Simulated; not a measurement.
# TiSb, PBE: a self-consistent calculation at fixed positions

Program: an electronic-structure code (development build), plane waves with its own PAW datasets. The cell is a known structure type with other elements put in, at an estimated volume. It was generated, and needn't be a real material.

## Input

Lengths are in Å, energies in eV and positions fractional. Keys for the starting density, mixing and convergence are left out.

```yaml
crystal:
  lattice:
    - [0.0, 2.83392347, 2.83392347]
    - [2.83392347, 0.0, 2.83392347]
    - [2.83392347, 2.83392347, 0.0]
  atoms:
    - { symbol: Ti, position: [0.0, 0.0, 0.0], spin: 1.0 }
    - { symbol: Sb, position: [0.5, 0.5, 0.5] }
kpoints:
  mp_grid: { grid: [6, 6, 6], shift: [0.0, 0.0, 0.0] }
magnetization:
  spin_polarized: true
scf:
  occupations: { method: fermi_dirac, width: 0.079 }
hamiltonian:
  pseudopotentials: { kind: paw }
  xc: pbe
basis:
  ecutwfc: 420
```

## Result

- Free energy: -8984.7694 eV per cell, -4492.3847 eV per atom (its zero depends on the PAW datasets)
- Energy extrapolated to zero smearing: -8984.7462 eV per cell
- Valence electrons: 27
- k-points at the start of the run: 16
- Spin: collinear, with every site's spin moment under 0.01 μB

Electrons near each atom are the smooth valence density's integral over a sphere (radii in Å: Ti 1.40, Sb 1.40). The spheres may overlap, only waves up to 11 Å⁻¹ are summed, and the values aren't ionic charges.

| Atom | Electrons |
|---|---|
| Ti 1 | 10.75 |
| Sb 2 | 13.29 |

Long-wave Fourier components of the smooth valence density, as the integral over the cell of the density times exp(-iG·r), in electrons:

| h k l | d, Å | Re | Im |
|---|---|---|---|
| 0 0 1 | 3.272 | -1.80 | 0.00 |
| 0 1 0 | 3.272 | -1.80 | 0.00 |
| 1 0 0 | 3.272 | -1.80 | 0.00 |
| 1 1 1 | 3.272 | -1.80 | 0.00 |
| 0 1 1 | 2.834 | 15.3 | 0.00 |
| 1 0 1 | 2.834 | 15.3 | 0.00 |
| 1 1 0 | 2.834 | 15.3 | 0.00 |
| 0 1 -1 | 2.004 | 10.7 | 0.00 |
| 1 0 -1 | 2.004 | 10.7 | 0.00 |
| 1 1 2 | 2.004 | 10.7 | 0.00 |
| 1 -1 0 | 2.004 | 10.7 | 0.00 |
| 1 2 1 | 2.004 | 10.7 | 0.00 |
| 2 1 1 | 2.004 | 10.7 | 0.00 |
| 0 1 2 | 1.709 | -0.84 | 0.00 |

This state isn't known to be the ground state.
